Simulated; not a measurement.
# Se2Ni, ωPBEh: a self-consistent calculation at fixed positions

Program: an electronic-structure code (development build), plane waves with its own PAW datasets. The cell is a known structure type with other elements put in, at an estimated volume. It was generated, and needn't be a real material.

## Input

Lengths are in Å, energies in eV and positions fractional. Keys for the starting density, mixing and convergence are left out.

```yaml
crystal:
  lattice:
    - [3.060335, 1.788093, 0.0]
    - [3.060335, -1.788093, 0.0]
    - [1.034905, 0.0, -11.332203]
  atoms:
    - { symbol: Se, position: [0.3142, 0.3142, 0.124] }
    - { symbol: Se, position: [0.6858, 0.6858, 0.876] }
    - { symbol: Ni, position: [0.0, 0.0, 0.0], spin: 2.0 }
kpoints:
  mp_grid: { grid: [6, 6, 2], shift: [0, 0, 0] }
magnetization:
  spin_polarized: true
scf:
  occupations: { method: fermi_dirac }
hamiltonian:
  pseudopotentials: { kind: paw }
  xc: wpbeh
basis:
  ecutwfc: 420
```

## Result

- Free energy: -16779.0625 eV per cell, -5593.0208 eV per atom (its zero depends on the PAW datasets)
- Energy extrapolated to zero smearing: -16779.0382 eV per cell
- Valence electrons: 50
- k-points at the start of the run: 26
- Spin: collinear
- Total spin moment of the cell: about 0.0 μB

Electrons near each atom are the smooth valence density's integral over a sphere (radii in Å: Se 1.40, Ni 1.38). The spheres may overlap, only waves up to 11 Å⁻¹ are summed, and the values aren't ionic charges. The spin moments are the program's own, from other spheres that don't overlap.

| Atom | Electrons | Spin moment, μB |
|---|---|---|
| Se 1 | 14.87 | 0.26 |
| Se 2 | 14.87 | 0.26 |
| Ni 3 | 17.63 | -0.84 |

Long-wave Fourier components of the smooth valence density, as the integral over the cell of the density times exp(-iG·r), in electrons:

| h k l | d, Å | Re | Im |
|---|---|---|---|
| 0 0 1 | 11.332 | 39.6 | 0.00 |
| 0 0 2 | 5.666 | 16.8 | 0.00 |
| 0 0 3 | 3.777 | -2.13 | 0.00 |
| 0 1 0 | 3.084 | 5.08 | 0.00 |
| 1 0 0 | 3.084 | 5.08 | 0.00 |
| 1 1 0 | 3.048 | -1.50 | 0.00 |
| 1 1 1 | 3.013 | 13.9 | 0.00 |
| 0 1 1 | 3.011 | -6.54 | 0.00 |
| 1 0 1 | 3.011 | -6.54 | 0.00 |
| 0 1 -1 | 2.942 | 21.3 | 0.00 |
| 1 0 -1 | 2.942 | 21.3 | 0.00 |
| 1 1 -1 | 2.878 | -7.83 | 0.00 |
| 0 0 4 | 2.833 | -7.65 | 0.00 |
| 1 1 2 | 2.792 | 27.8 | 0.00 |

This state isn't known to be the ground state.
